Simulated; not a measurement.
# NiF6Pt, r2SCAN +U: a self-consistent calculation at fixed positions

Program: an electronic-structure code (development build), plane waves with its own PAW datasets. The cell is strained, with displaced atoms. It was generated, and needn't be a real material.

## Input

Lengths are in Å, energies in eV and positions fractional. Keys for the starting density, mixing and convergence are left out.

```yaml
crystal:
  lattice:
    - [4.842274, -0.17296, 0.03624]
    - [-2.570925, 4.132938, 0.053905]
    - [-2.437546, 1.512225, 4.532566]
  atoms:
    - { symbol: Ni, position: [0.501943, 0.491894, 0.489821] }
    - { symbol: F, position: [0.221489, 0.120225, 0.722226] }
    - { symbol: F, position: [0.870459, 0.357459, 0.747652] }
    - { symbol: F, position: [0.596492, 0.751402, 0.743252] }
    - { symbol: F, position: [0.809031, 0.903522, 0.239539] }
    - { symbol: F, position: [0.099202, 0.617818, 0.253482] }
    - { symbol: F, position: [0.397877, 0.233742, 0.284817] }
    - { symbol: Pt, position: [0.994963, 0.989915, 0.013245] }
kpoints:
  mp_grid: { grid: [5, 5, 4], shift: [0.0, 0.0, 0.5] }
magnetization:
  spin_polarized: true
scf:
  occupations: { method: fermi_dirac, width: 0.0162 }
hamiltonian:
  pseudopotentials: { kind: paw }
  xc: r2scan
  hubbard:
    projectors: all-electron-ortho-atomic
    sites: [{ species: Ni, l: d, u_eff: 5.41 }]
basis:
  ecutwfc: 500
```

## Result

- Free energy: -23233.6757 eV per cell, -2904.2095 eV per atom (its zero depends on the PAW datasets)
- Energy extrapolated to zero smearing: -23233.6757 eV per cell
- Valence electrons: 78
- k-points at the start of the run: 50
- Spin: collinear
- Total spin moment of the cell: about 2.0 μB

Electrons near each atom are the smooth valence density's integral over a sphere (radii in Å: Ni 1.38, F 0.96, Pt 1.40). The spheres may overlap, only waves up to 11 Å⁻¹ are summed, and the values aren't ionic charges. The spin moments are the program's own, from other spheres that don't overlap.

| Atom | Electrons | Spin moment, μB |
|---|---|---|
| Ni 1 | 18.29 | 1.70 |
| F 2 | 6.85 | 0.03 |
| F 3 | 6.84 | 0.02 |
| F 4 | 6.76 | 0.02 |
| F 5 | 7.18 | 0.02 |
| F 6 | 6.84 | 0.02 |
| F 7 | 6.83 | 0.03 |
| Pt 8 | 18.91 | 0.02 |

Eigenvalues of the Hubbard occupation matrices (spin up; spin down):

- Ni 1 3d: 0.99 0.99 1.00 1.00 1.00; 0.08 0.10 0.99 1.00 1.00

Long-wave Fourier components of the smooth valence density, as its integral over the cell times exp(-iG·r), in electrons:

| h k l | d, Å | Re | Im |
|---|---|---|---|
| 0 0 1 | 4.524 | -4.18 | -1.94 |
| 1 -1 -1 | 4.092 | 1.53 | 4.17 |
| 1 0 0 | 3.887 | 0.51 | 0.89 |
| 0 1 0 | 3.832 | -0.29 | -1.33 |
| 1 -1 0 | 3.618 | 30.7 | -1.95 |
| 0 1 1 | 3.525 | 29.9 | 2.89 |
| 1 0 -1 | 3.411 | 29.8 | 4.23 |
| 1 -1 -2 | 2.666 | 17.1 | 0.00 |
| 1 0 1 | 2.634 | 19.9 | 0.14 |
| 0 1 -1 | 2.553 | 17.3 | 3.17 |
| 1 -2 -1 | 2.428 | 7.06 | -1.88 |
| 2 -1 -1 | 2.416 | 4.09 | 0.29 |
| 0 1 2 | 2.291 | -3.21 | -3.99 |
| 1 -1 1 | 2.289 | -7.75 | 0.47 |

This state isn't known to be the ground state.
